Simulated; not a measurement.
# OCF4, a composed functional: a self-consistent calculation at fixed positions

Program: an electronic-structure code (development build), plane waves with its own PAW datasets. The system is an isolated atom, molecule or cluster in a periodic box.

## Input

Lengths are in Å, energies in eV and positions fractional. Keys for the starting density, mixing and convergence are left out.

```yaml
crystal:
  lattice:
    - [10.423059, 0.0, 0.0]
    - [0.0, 9.97526, 0.0]
    - [0.0, 0.0, 9.674658]
  atoms:
    - { symbol: O, position: [0.564657966, 0.497309103, 0.585441321] }
    - { symbol: C, position: [0.442986717, 0.488125091, 0.536903101] }
    - { symbol: F, position: [0.62954345, 0.387086702, 0.570819553] }
    - { symbol: F, position: [0.37045655, 0.393302035, 0.600886081] }
    - { symbol: F, position: [0.378162364, 0.612913298, 0.551146661] }
    - { symbol: F, position: [0.458200064, 0.462509145, 0.399113919] }
kpoints:
  mp_grid: { grid: [1, 1, 1], shift: [0.0, 0.0, 0.0] }
magnetization:
  spin_polarized: false
scf:
  occupations: { method: fermi_dirac }
  lower_state_search: "off"
hamiltonian:
  pseudopotentials: { kind: paw }
  xc: { exchange: r2scan, correlation: pbe }
basis:
  ecutwfc: 500
```

## Result

- Free energy: -4052.3090 eV per cell, -675.3848 eV per atom (its zero depends on the PAW datasets)
- Energy extrapolated to zero smearing: -4052.3090 eV per cell
- Valence electrons: 38
- k-points at the start of the run: 1
- Spin: not polarised

Electrons near each atom are the smooth valence density's integral over a sphere (radii in Å: O 0.95, C 1.06, F 0.96). The spheres may overlap, only waves up to 11 Å⁻¹ are summed, and the values aren't ionic charges.

| Atom | Electrons |
|---|---|
| O 1 | 6.16 |
| C 2 | 5.61 |
| F 3 | 6.92 |
| F 4 | 6.86 |
| F 5 | 6.80 |
| F 6 | 6.87 |

Long-wave Fourier components of the smooth valence density, as its integral over the cell times exp(-iG·r), in electrons:

| h k l | d, Å | Re | Im |
|---|---|---|---|
| 1 0 0 | 10.423 | -29.7 | -5.55 |
| 0 1 0 | 9.975 | -31.8 | -6.17 |
| 0 0 1 | 9.675 | -32.1 | 8.87 |
| 1 1 0 | 7.207 | 28.0 | 8.80 |
| 1 -1 0 | 7.207 | 22.7 | -0.20 |
| 1 0 1 | 7.091 | 25.5 | -1.14 |
| 1 0 -1 | 7.091 | 24.7 | 10.3 |
| 0 1 1 | 6.945 | 28.9 | -1.98 |
| 0 1 -1 | 6.945 | 24.7 | 11.3 |
| 1 1 1 | 5.779 | -25.2 | -1.99 |
| 1 1 -1 | 5.779 | -23.1 | -11.9 |
| 1 -1 1 | 5.779 | -17.3 | 3.35 |
| 1 -1 -1 | 5.779 | -19.7 | -3.67 |
| 2 0 0 | 5.212 | 11.0 | 7.76 |

This state isn't known to be the ground state.
